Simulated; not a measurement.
# Y2Fe2F4, a composed functional: a self-consistent calculation at fixed positions

Program: an electronic-structure code (development build), plane waves with its own PAW datasets. The cell is a known structure type with other elements put in, at an estimated volume. It was generated, and needn't be a real material.

## Input

Lengths are in Å, energies in eV and positions fractional. Keys for the starting density, mixing and convergence are left out.

```yaml
crystal:
  lattice:
    - [3.47315, 0.0, 0.0]
    - [-1.736575, 3.007838, 0.0]
    - [0.0, 0.0, 12.284921]
  atoms:
    - { symbol: "Y", position: [0.0, 0.0, 0.0] }
    - { symbol: "Y", position: [0.0, 0.0, 0.5] }
    - { symbol: Fe, position: [0.3333, 0.6667, 0.25] }
    - { symbol: Fe, position: [0.6666, 0.3333, 0.75] }
    - { symbol: F, position: [0.3333, 0.6667, 0.0834] }
    - { symbol: F, position: [0.6666, 0.3333, 0.5834] }
    - { symbol: F, position: [0.3333, 0.6667, 0.4166] }
    - { symbol: F, position: [0.6667, 0.3334, 0.9166] }
kpoints:
  mp_grid: { grid: [6, 6, 2], shift: [0.0, 0.0, 0.5] }
magnetization:
  spin_polarized: false
scf:
  occupations: { method: fermi_dirac }
  lower_state_search: "off"
hamiltonian:
  pseudopotentials: { kind: paw }
  xc: { exchange: { pbe: 0.66, slater: 0.34 }, correlation: pbe }
basis:
  ecutwfc: 420
```

## Result

- Free energy: -19697.6336 eV per cell, -2462.2042 eV per atom (its zero depends on the PAW datasets)
- Energy extrapolated to zero smearing: -19697.3904 eV per cell
- Valence electrons: 82
- k-points at the start of the run: 36
- Spin: not polarised

Electrons near each atom are the smooth valence density's integral over a sphere (radii in Å: Y 1.40, Fe 1.40, F 0.96). The spheres may overlap, only waves up to 11 Å⁻¹ are summed, and the values aren't ionic charges.

| Atom | Electrons |
|---|---|
| Y 1 | 9.10 |
| Y 2 | 9.10 |
| Fe 3 | 15.19 |
| Fe 4 | 15.19 |
| F 5 | 6.76 |
| F 6 | 6.76 |
| F 7 | 6.76 |
| F 8 | 6.76 |

Long-wave Fourier components of the smooth valence density, as its integral over the cell times exp(-iG·r), in electrons:

| h k l | d, Å | Re | Im |
|---|---|---|---|
| 0 0 2 | 6.143 | 1.15 | 0.00 |
| 0 0 4 | 3.071 | 23.3 | 0.00 |
| 0 1 0 | 3.008 | -11.5 | 0.00 |
| 1 0 0 | 3.008 | -11.5 | -0.01 |
| 1 -1 0 | 3.008 | -11.5 | -0.01 |
| 0 1 1 | 2.921 | 28.5 | 0.00 |
| 0 1 -1 | 2.921 | -28.5 | 0.00 |
| 1 0 1 | 2.921 | -28.5 | -0.01 |
| 1 0 -1 | 2.921 | 28.5 | 0.01 |
| 1 -1 1 | 2.921 | 28.5 | 0.01 |
| 1 -1 -1 | 2.921 | -28.5 | -0.01 |
| 0 1 2 | 2.701 | 14.8 | 0.00 |
| 0 1 -2 | 2.701 | 14.8 | 0.00 |
| 1 0 2 | 2.701 | 14.8 | 0.00 |

This state isn't known to be the ground state.
